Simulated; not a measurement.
# Ge2Bi4S8Br2, a composed functional: a self-consistent calculation at fixed positions

Program: an electronic-structure code (development build), plane waves with its own PAW datasets. The cell is a known structure type with other elements put in, then strained and with its atoms displaced. It was generated, and needn't be a real material.

## Input

Lengths are in Å, energies in eV and positions fractional. Keys for the starting density, mixing and convergence are left out.

```yaml
crystal:
  lattice:
    - [-0.002291, 3.935874, 0.049848]
    - [10.142409, -1.973736, 0.07926]
    - [-4.755113, 1.842842, -10.102453]
  atoms:
    - { symbol: Ge, position: [0.869276, 0.113442, 0.429532] }
    - { symbol: Ge, position: [0.122345, 0.895785, 0.578076] }
    - { symbol: Bi, position: [0.267615, 0.314876, 0.902164] }
    - { symbol: Bi, position: [0.791309, 0.692948, 0.08682] }
    - { symbol: Bi, position: [0.509541, 0.32425, 0.220635] }
    - { symbol: Bi, position: [0.481009, 0.66799, 0.765138] }
    - { symbol: S, position: [0.287859, 0.939457, 0.366672] }
    - { symbol: S, position: [0.744104, 0.087223, 0.646767] }
    - { symbol: S, position: [0.617694, 0.175137, 0.978262] }
    - { symbol: S, position: [0.388759, 0.824813, 0.00184] }
    - { symbol: S, position: [0.196199, 0.488175, 0.13481] }
    - { symbol: S, position: [0.812835, 0.473878, 0.855633] }
    - { symbol: S, position: [0.996461, 0.119207, 0.224666] }
    - { symbol: S, position: [0.056233, 0.861769, 0.780843] }
    - { symbol: Br, position: [0.371673, 0.339359, 0.554533] }
    - { symbol: Br, position: [0.618255, 0.656897, 0.468855] }
kpoints:
  mp_grid: { grid: [5, 2, 2], shift: [0.0, 0.0, 0.0] }
magnetization:
  spin_polarized: false
scf:
  occupations: { method: fermi_dirac }
  lower_state_search: "off"
hamiltonian:
  pseudopotentials: { kind: paw }
  xc: { exchange: { b88: 0.32, rpbe: 0.68 }, correlation: pbe }
basis:
  ecutwfc: 420
```

## Result

- Free energy: -71119.8118 eV per cell, -4444.9882 eV per atom (its zero depends on the PAW datasets)
- Energy extrapolated to zero smearing: -71119.7145 eV per cell
- Valence electrons: 150
- k-points at the start of the run: 12
- Spin: not polarised

Electrons near each atom are the smooth valence density's integral over a sphere (radii in Å: Ge 1.40, Bi 1.40, S 1.32, Br 1.40). The spheres may overlap, only waves up to 11 Å⁻¹ are summed, and the values aren't ionic charges.

| Atom | Electrons |
|---|---|
| Ge 1 | 12.73 |
| Ge 2 | 12.62 |
| Bi 3 | 12.80 |
| Bi 4 | 12.64 |
| Bi 5 | 12.69 |
| Bi 6 | 12.72 |
| S 7 | 5.24 |
| S 8 | 5.21 |
| S 9 | 5.33 |
| S 10 | 5.31 |
| S 11 | 5.36 |
| S 12 | 5.35 |
| S 13 | 5.25 |
| S 14 | 5.24 |
| Br 15 | 6.06 |
| Br 16 | 6.05 |

Long-wave Fourier components of the smooth valence density, as its integral over the cell times exp(-iG·r), in electrons:

| h k l | d, Å | Re | Im |
|---|---|---|---|
| 0 0 1 | 10.076 | 3.91 | 3.65 |
| 0 1 0 | 9.135 | 1.94 | -2.45 |
| 0 1 -1 | 8.982 | -11.4 | 1.39 |
| 0 1 1 | 5.655 | -41.9 | -1.35 |
| 0 1 -2 | 5.546 | -5.53 | 0.43 |
| 0 2 -1 | 5.070 | -12.7 | 4.85 |
| 0 0 2 | 5.038 | 7.29 | -1.85 |
| 0 2 0 | 4.568 | -19.2 | 0.86 |
| 0 2 -2 | 4.491 | -6.67 | -1.64 |
| 1 0 0 | 3.853 | -5.64 | -1.74 |
| 1 -1 1 | 3.835 | -5.02 | -3.50 |
| 0 1 2 | 3.773 | 25.9 | 1.80 |
| 1 -1 0 | 3.742 | 24.4 | -2.73 |
| 0 1 -3 | 3.718 | -14.0 | 2.48 |

This state isn't known to be the ground state.
